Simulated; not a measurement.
# PbBe3Ta4O4, PBE: a self-consistent calculation at fixed positions

Program: an electronic-structure code (development build), plane waves with its own PAW datasets. The cell is a stack of two films. It was generated, and needn't be a real material.

## Input

Lengths are in Å, energies in eV and positions fractional. Keys for the starting density, mixing and convergence are left out.

```yaml
crystal:
  lattice:
    - [3.808916, 0.037178, 0.074782]
    - [1.872261, -3.271414, 0.105955]
    - [0.242107, -0.256315, 12.332605]
  atoms:
    - { symbol: Pb, position: [0.804669, 0.744561, 0.148006] }
    - { symbol: Be, position: [0.550028, 0.372299, 0.337079] }
    - { symbol: Be, position: [0.123137, 0.110002, 0.272089] }
    - { symbol: Be, position: [0.574237, 0.334204, 0.055236] }
    - { symbol: Ta, position: [0.956465, 0.84648, 0.534049] }
    - { symbol: Ta, position: [0.291482, 0.202164, 0.659452] }
    - { symbol: Ta, position: [0.590546, 0.56261, 0.805975] }
    - { symbol: Ta, position: [0.995072, 0.773404, 0.959463] }
    - { symbol: O, position: [0.241197, 0.160559, 0.451675] }
    - { symbol: O, position: [0.555992, 0.556302, 0.582201] }
    - { symbol: O, position: [0.894466, 0.855172, 0.722335] }
    - { symbol: O, position: [0.267342, 0.209338, 0.867193] }
kpoints:
  mp_grid: { grid: [5, 6, 2], shift: [0.0, 0.0, 0.0] }
magnetization:
  spin_polarized: false
scf:
  occupations: { method: fermi_dirac }
  lower_state_search: "off"
hamiltonian:
  pseudopotentials: { kind: paw }
  xc: pbe
basis:
  ecutwfc: 420
```

## Result

- Free energy: -54172.9243 eV per cell, -4514.4104 eV per atom (its zero depends on the PAW datasets)
- Energy extrapolated to zero smearing: -54172.8174 eV per cell
- Valence electrons: 96
- k-points at the start of the run: 32
- Spin: not polarised

Electrons near each atom are the smooth valence density's integral over a sphere (radii in Å: Pb 1.40, Be 1.31, Ta 1.40, O 0.95). The spheres may overlap, only waves up to 11 Å⁻¹ are summed, and the values aren't ionic charges.

| Atom | Electrons |
|---|---|
| Pb 1 | 12.50 |
| Be 2 | 1.55 |
| Be 3 | 1.76 |
| Be 4 | 2.48 |
| Ta 5 | 11.44 |
| Ta 6 | 11.67 |
| Ta 7 | 11.46 |
| Ta 8 | 11.52 |
| O 9 | 5.55 |
| O 10 | 5.72 |
| O 11 | 5.72 |
| O 12 | 5.64 |

Long-wave Fourier components of the smooth valence density, as its integral over the cell times exp(-iG·r), in electrons:

| h k l | d, Å | Re | Im |
|---|---|---|---|
| 0 0 1 | 12.317 | -1.73 | 24.3 |
| 0 0 2 | 6.159 | 3.92 | -10.5 |
| 0 0 3 | 4.106 | -11.4 | 4.57 |
| 1 0 0 | 3.324 | 7.31 | 2.16 |
| 0 1 0 | 3.287 | 2.14 | 12.5 |
| 1 1 0 | 3.265 | -11.2 | 8.54 |
| 1 0 1 | 3.220 | 8.97 | 2.68 |
| 0 1 1 | 3.210 | -1.76 | 6.68 |
| 1 1 1 | 3.200 | -2.04 | 7.47 |
| 1 0 -1 | 3.198 | -3.35 | 12.6 |
| 0 1 -1 | 3.143 | -8.26 | 11.1 |
| 1 1 -1 | 3.114 | -3.73 | 0.80 |
| 0 0 4 | 3.079 | -2.91 | 3.97 |
| 1 1 2 | 2.953 | 9.98 | 13.3 |

This state isn't known to be the ground state.
